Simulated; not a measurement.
# AmSb, HSE06: a self-consistent calculation at fixed positions

Program: an electronic-structure code (development build), plane waves with its own PAW datasets. The cell matches entry 1008975 of the Crystallography Open Database, at 1.015 times its volume per atom.

## Input

Lengths are in Å, energies in eV and positions fractional. Keys for the starting density, mixing and convergence are left out.

```yaml
crystal:
  lattice:
    - [0.0, 3.135762, 3.135762]
    - [3.135762, 0.0, 3.135762]
    - [3.135762, 3.135762, 0.0]
  atoms:
    - { symbol: Am, position: [0.0, 0.0, 0.0], spin: 6.0 }
    - { symbol: Sb, position: [0.5, 0.5, 0.5] }
kpoints:
  mp_grid: { grid: [3, 3, 3], shift: [0, 0, 0] }
magnetization:
  spin_polarized: true
scf:
  occupations: { method: fermi_dirac, width: 0.1455 }
hamiltonian:
  pseudopotentials: { kind: paw }
  xc: hse06
basis:
  ecutwfc: 420
```

## Result

The hybrid ran on the mesh above. Its free energy and density were then corrected to a 5×5×5 mesh, by adding the change that a PBE run showed between the two meshes.

- Free energy: -22103.5892 eV per cell, -11051.7946 eV per atom (its zero depends on the PAW datasets)
- Valence electrons: 32
- k-points at the start of the run: 4
- Spin: collinear
- Total spin moment of the cell: about 6.5 μB

Electrons near each atom are the smooth valence density's integral over a sphere (radii in Å: Am 1.40, Sb 1.40). The spheres may overlap, only waves up to 11 Å⁻¹ are summed, and the values aren't ionic charges. The spin moments are the program's own, from other spheres that don't overlap.

| Atom | Electrons | Spin moment, μB |
|---|---|---|
| Am 1 | 14.44 | 6.42 |
| Sb 2 | 13.29 | -0.12 |

Long-wave Fourier components of the smooth valence density, as the integral over the cell of the density times exp(-iG·r), in electrons:

| h k l | d, Å | Re | Im |
|---|---|---|---|
| 0 0 1 | 3.621 | 0.13 | 0.00 |
| 0 1 0 | 3.621 | 0.13 | 0.00 |
| 1 0 0 | 3.621 | 0.13 | 0.00 |
| 1 1 1 | 3.621 | 0.13 | 0.00 |
| 0 1 1 | 3.136 | 18.3 | 0.00 |
| 1 0 1 | 3.136 | 18.3 | 0.00 |
| 1 1 0 | 3.136 | 18.3 | 0.00 |
| 1 2 1 | 2.217 | 12.3 | 0.00 |
| 2 1 1 | 2.217 | 12.3 | 0.00 |
| 0 1 -1 | 2.217 | 12.3 | 0.00 |
| 1 0 -1 | 2.217 | 12.3 | 0.00 |
| 1 1 2 | 2.217 | 12.3 | 0.00 |
| 1 -1 0 | 2.217 | 12.3 | 0.00 |
| 0 1 2 | 1.891 | -1.17 | 0.00 |

This state isn't known to be the ground state. The atoms' spin moments are those before the correction to the finer mesh. An open f shell has many self-consistent states, and a run often ends in a higher one.
